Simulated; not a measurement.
# H2, PBE: a self-consistent calculation at fixed positions

Program: an electronic-structure code (development build), plane waves with its own PAW datasets. The cell is a crystal's, with a point defect. It was generated, and needn't be a real material.

## Input

Lengths are in Å, energies in eV and positions fractional. Keys for the starting density, mixing and convergence are left out.

```yaml
crystal:
  lattice:
    - [0.033334, 2.645869, 2.610683]
    - [2.786538, 0.001137, 2.64288]
    - [2.791692, 2.68322, -0.004017]
  atoms:
    - { symbol: H, position: [0.282593, 0.283321, 0.24303] }
    - { symbol: H, position: [0.725973, 0.78537, 0.735209] }
kpoints:
  mp_grid: { grid: [6, 6, 6], shift: [0.5, 0.5, 0.5] }
magnetization:
  spin_polarized: false
scf:
  occupations: { method: fermi_dirac, width: 0.032 }
  lower_state_search: "off"
hamiltonian:
  pseudopotentials: { kind: paw }
  xc: pbe
basis:
  ecutwfc: 420
```

## Result

- Free energy: -26.7428 eV per cell, -13.3714 eV per atom (its zero depends on the PAW datasets)
- Energy extrapolated to zero smearing: -26.7416 eV per cell
- Valence electrons: 2
- k-points at the start of the run: 108
- Spin: not polarised

Electrons near each atom are the smooth valence density's integral over a sphere (radii in Å: H 0.66). The spheres may overlap, only waves up to 11 Å⁻¹ are summed, and the values aren't ionic charges.

| Atom | Electrons |
|---|---|
| H 1 | 0.38 |
| H 2 | 0.38 |

Long-wave Fourier components of the smooth valence density, as its integral over the cell times exp(-iG·r), in electrons:

| h k l | d, Å | Re | Im |
|---|---|---|---|
| 0 0 1 | 3.120 | -0.03 | 0.00 |
| 1 1 1 | 3.112 | 0.26 | -0.05 |
| 1 0 0 | 3.062 | -0.24 | 0.01 |
| 0 1 1 | 2.772 | -0.93 | 0.14 |
| 1 0 1 | 2.664 | -0.84 | -0.04 |
| 1 1 0 | 2.628 | -0.81 | 0.20 |
| 1 1 2 | 1.935 | 0.51 | -0.05 |
| 1 2 1 | 1.917 | 0.47 | -0.19 |
| 1 -1 0 | 1.907 | 0.50 | 0.09 |
| 1 0 -1 | 1.897 | 0.50 | -0.05 |
| 0 1 -1 | 1.884 | 0.47 | -0.14 |
| 2 1 1 | 1.858 | 0.43 | -0.09 |
| 1 2 2 | 1.666 | -0.09 | 0.03 |
| 1 -1 -1 | 1.643 | 0.07 | 0.01 |

This state isn't known to be the ground state.
